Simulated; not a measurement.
# DySi2Au2, PBE: a self-consistent calculation at fixed positions

Program: an electronic-structure code (development build), plane waves with its own PAW datasets. The cell is a known structure type with other elements put in, at an estimated volume. It was generated, and needn't be a real material.

## Input

Lengths are in Å, energies in eV and positions fractional. Keys for the starting density, mixing and convergence are left out.

```yaml
crystal:
  lattice:
    - [0.0, 4.280298, 0.0]
    - [4.280298, 0.0, 0.0]
    - [2.140149, 2.140149, -5.06812]
  atoms:
    - { symbol: Dy, position: [0.0, 0.0, 0.0] }
    - { symbol: Si, position: [0.39, 0.39, 0.22] }
    - { symbol: Si, position: [0.61, 0.61, 0.78] }
    - { symbol: Au, position: [0.75, 0.25, 0.5] }
    - { symbol: Au, position: [0.25, 0.75, 0.5] }
kpoints:
  mp_grid: { grid: [5, 5, 4], shift: [0.0, 0.0, 0.5] }
magnetization:
  spin_polarized: false
scf:
  occupations: { method: fermi_dirac }
  lower_state_search: "off"
hamiltonian:
  pseudopotentials: { kind: paw }
  xc: pbe
basis:
  ecutwfc: 420
```

## Result

- Free energy: -38174.9687 eV per cell, -7634.9937 eV per atom (its zero depends on the PAW datasets)
- Energy extrapolated to zero smearing: -38174.5687 eV per cell
- Valence electrons: 66
- k-points at the start of the run: 30
- Spin: not polarised

Electrons near each atom are the smooth valence density's integral over a sphere (radii in Å: Dy 1.40, Si 1.40, Au 1.40). The spheres may overlap, only waves up to 11 Å⁻¹ are summed, and the values aren't ionic charges.

| Atom | Electrons |
|---|---|
| Dy 1 | 17.85 |
| Si 2 | 3.63 |
| Si 3 | 3.63 |
| Au 4 | 18.02 |
| Au 5 | 18.02 |

Long-wave Fourier components of the smooth valence density, as its integral over the cell times exp(-iG·r), in electrons:

| h k l | d, Å | Re | Im |
|---|---|---|---|
| 0 0 1 | 5.068 | -14.1 | 0.00 |
| 0 1 0 | 3.943 | 11.9 | 0.00 |
| 0 1 1 | 3.943 | 11.9 | 0.00 |
| 1 0 0 | 3.943 | 11.9 | 0.00 |
| 1 0 1 | 3.943 | 11.9 | 0.00 |
| 1 1 1 | 3.027 | -8.69 | 0.00 |
| 1 -1 0 | 3.027 | -8.69 | 0.00 |
| 0 1 2 | 2.652 | 12.1 | 0.00 |
| 0 1 -1 | 2.652 | 12.1 | 0.00 |
| 1 0 2 | 2.652 | 12.1 | 0.00 |
| 1 0 -1 | 2.652 | 12.1 | 0.00 |
| 1 1 0 | 2.599 | 31.8 | 0.00 |
| 1 1 2 | 2.599 | 31.9 | 0.00 |
| 1 -1 1 | 2.599 | 31.9 | 0.00 |

This state isn't known to be the ground state.
